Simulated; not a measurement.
# ZrK2B2O6, PBE: a self-consistent calculation at fixed positions

Program: an electronic-structure code (development build), plane waves with its own PAW datasets. The cell is a slab in vacuum. It was generated, and needn't be a real material.

## Input

Lengths are in Å, energies in eV and positions fractional. Keys for the starting density, mixing and convergence are left out.

```yaml
crystal:
  lattice:
    - [6.738303, 0.0, 0.0]
    - [-2.115182, 4.882509, 0.0]
    - [0.0, 0.0, 17.403197]
  atoms:
    - { symbol: Zr, position: [0.993713, 0.045071, 0.027975] }
    - { symbol: K, position: [0.573409, 0.339608, 0.07807] }
    - { symbol: K, position: [0.215925, 0.157447, 0.228262] }
    - { symbol: B, position: [0.124664, 0.628234, 0.128944] }
    - { symbol: B, position: [0.659041, 0.892113, 0.179102] }
    - { symbol: O, position: [0.152039, 0.395206, 0.092711] }
    - { symbol: O, position: [0.141077, 0.843798, 0.092172] }
    - { symbol: O, position: [0.045843, 0.5812, 0.205245] }
    - { symbol: O, position: [0.627012, 0.645003, 0.212235] }
    - { symbol: O, position: [0.636838, 0.081019, 0.212265] }
    - { symbol: O, position: [0.704836, 0.911039, 0.102422] }
kpoints:
  mp_grid: { grid: [3, 4, 1], shift: [0.5, 0.0, 0.0] }
magnetization:
  spin_polarized: false
scf:
  occupations: { method: fermi_dirac }
  lower_state_search: "off"
hamiltonian:
  pseudopotentials: { kind: paw }
  xc: pbe
basis:
  ecutwfc: 420
```

## Result

- Free energy: -10978.3067 eV per cell, -998.0279 eV per atom (its zero depends on the PAW datasets)
- Energy extrapolated to zero smearing: -10978.1936 eV per cell
- Valence electrons: 72
- k-points at the start of the run: 7
- Spin: not polarised

Electrons near each atom are the smooth valence density's integral over a sphere (radii in Å: Zr 1.40, K 1.40, B 1.15, O 0.95). The spheres may overlap, only waves up to 11 Å⁻¹ are summed, and the values aren't ionic charges.

| Atom | Electrons |
|---|---|
| Zr 1 | 9.98 |
| K 2 | 7.84 |
| K 3 | 7.81 |
| B 4 | 5.28 |
| B 5 | 6.22 |
| O 6 | 5.75 |
| O 7 | 5.94 |
| O 8 | 5.66 |
| O 9 | 5.67 |
| O 10 | 5.86 |
| O 11 | 5.79 |

Long-wave Fourier components of the smooth valence density, as its integral over the cell times exp(-iG·r), in electrons:

| h k l | d, Å | Re | Im |
|---|---|---|---|
| 0 0 1 | 17.403 | 42.7 | -47.2 |
| 0 0 2 | 8.702 | -4.65 | -42.2 |
| 1 0 0 | 6.183 | 7.87 | 0.09 |
| 1 0 1 | 5.826 | 8.46 | -0.39 |
| 1 0 -1 | 5.826 | 8.23 | 0.92 |
| 0 0 3 | 5.801 | -13.8 | -10.1 |
| 1 0 2 | 5.040 | 8.90 | -3.34 |
| 1 0 -2 | 5.040 | 7.66 | 2.35 |
| 1 -1 0 | 4.893 | 8.41 | 2.23 |
| 0 1 0 | 4.883 | 8.39 | -2.71 |
| 1 -1 1 | 4.710 | 7.85 | -0.10 |
| 1 -1 -1 | 4.710 | 5.63 | 3.84 |
| 0 1 1 | 4.701 | 6.61 | -4.70 |
| 0 1 -1 | 4.701 | 6.70 | 0.35 |

This state isn't known to be the ground state.
